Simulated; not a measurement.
# Ag2Fe2S4, r2SCAN +U: a self-consistent calculation at fixed positions

Program: an electronic-structure code (development build), plane waves with its own PAW datasets. The cell matches entry 9004979 of the Crystallography Open Database, at 0.971 times its volume per atom.

## Input

Lengths are in Å, energies in eV and positions fractional. Keys for the starting density, mixing and convergence are left out.

```yaml
crystal:
  lattice:
    - [-2.6918036, 2.6918036, 5.37058658]
    - [2.6918036, -2.6918036, 5.37058658]
    - [2.6918036, 2.6918036, -5.37058658]
  atoms:
    - { symbol: Ag, position: [0.0, 0.0, 0.0] }
    - { symbol: Ag, position: [0.75, 0.25, 0.5] }
    - { symbol: Fe, position: [0.5, 0.5, 0.0], spin: 4.0 }
    - { symbol: Fe, position: [0.25, 0.75, 0.5], spin: 4.0 }
    - { symbol: S, position: [0.375, 0.4107, 0.5357] }
    - { symbol: S, position: [0.5893, 0.125, 0.9643] }
    - { symbol: S, position: [0.875, 0.8393, 0.4643] }
    - { symbol: S, position: [0.1607, 0.625, 0.0357] }
kpoints:
  mp_grid: { grid: [4, 4, 5], shift: [0.5, 0.5, 0.5] }
magnetization:
  spin_polarized: true
scf:
  occupations: { method: fermi_dirac }
hamiltonian:
  pseudopotentials: { kind: paw }
  xc: r2scan
  hubbard: { projectors: atomic, sites: [{ species: Fe, l: d, u_eff: 4.6 }] }
basis:
  ecutwfc: 500
```

## Result

- Free energy: -27801.3001 eV per cell, -3475.1625 eV per atom (its zero depends on the PAW datasets)
- Energy extrapolated to zero smearing: -27801.2987 eV per cell
- Valence electrons: 94
- k-points at the start of the run: 40 (the crystal's symmetry wasn't imposed)
- Spin: collinear
- Total spin moment of the cell: about 0.0 μB

Electrons near each atom are the smooth valence density's integral over a sphere (radii in Å: Ag 1.40, Fe 1.40, S 1.32). The spheres may overlap, only waves up to 11 Å⁻¹ are summed, and the values aren't ionic charges. The spin moments are the program's own, from other spheres that don't overlap.

| Atom | Electrons | Spin moment, μB |
|---|---|---|
| Ag 1 | 18.21 | 0.00 |
| Ag 2 | 18.21 | 0.00 |
| Fe 3 | 15.68 | -3.56 |
| Fe 4 | 15.68 | 3.56 |
| S 5 | 5.60 | 0.00 |
| S 6 | 5.60 | 0.00 |
| S 7 | 5.60 | 0.00 |
| S 8 | 5.60 | 0.00 |

Long-wave Fourier components of the smooth valence density, as its integral over the cell times exp(-iG·r), in electrons:

| h k l | d, Å | Re | Im |
|---|---|---|---|
| 0 1 0 | 4.813 | 0.97 | -0.97 |
| 0 1 -1 | 4.813 | 0.97 | 0.97 |
| 1 0 0 | 4.813 | 0.97 | 0.97 |
| 1 0 -1 | 4.813 | 0.97 | -0.97 |
| 0 2 -1 | 3.106 | 48.8 | -10.9 |
| 1 1 0 | 3.106 | 48.8 | 10.9 |
| 1 1 -2 | 3.106 | 48.8 | 10.9 |
| 2 0 -1 | 3.106 | 48.8 | -10.9 |
| 1 2 -2 | 2.981 | 2.26 | -2.26 |
| 1 2 -1 | 2.981 | 2.26 | 2.26 |
| 2 1 -2 | 2.981 | 2.26 | 2.26 |
| 2 1 -1 | 2.981 | 2.26 | -2.26 |
| 1 -1 1 | 2.692 | 36.3 | 0.00 |
| 1 -1 -1 | 2.692 | 36.3 | 0.00 |

This state isn't known to be the ground state.
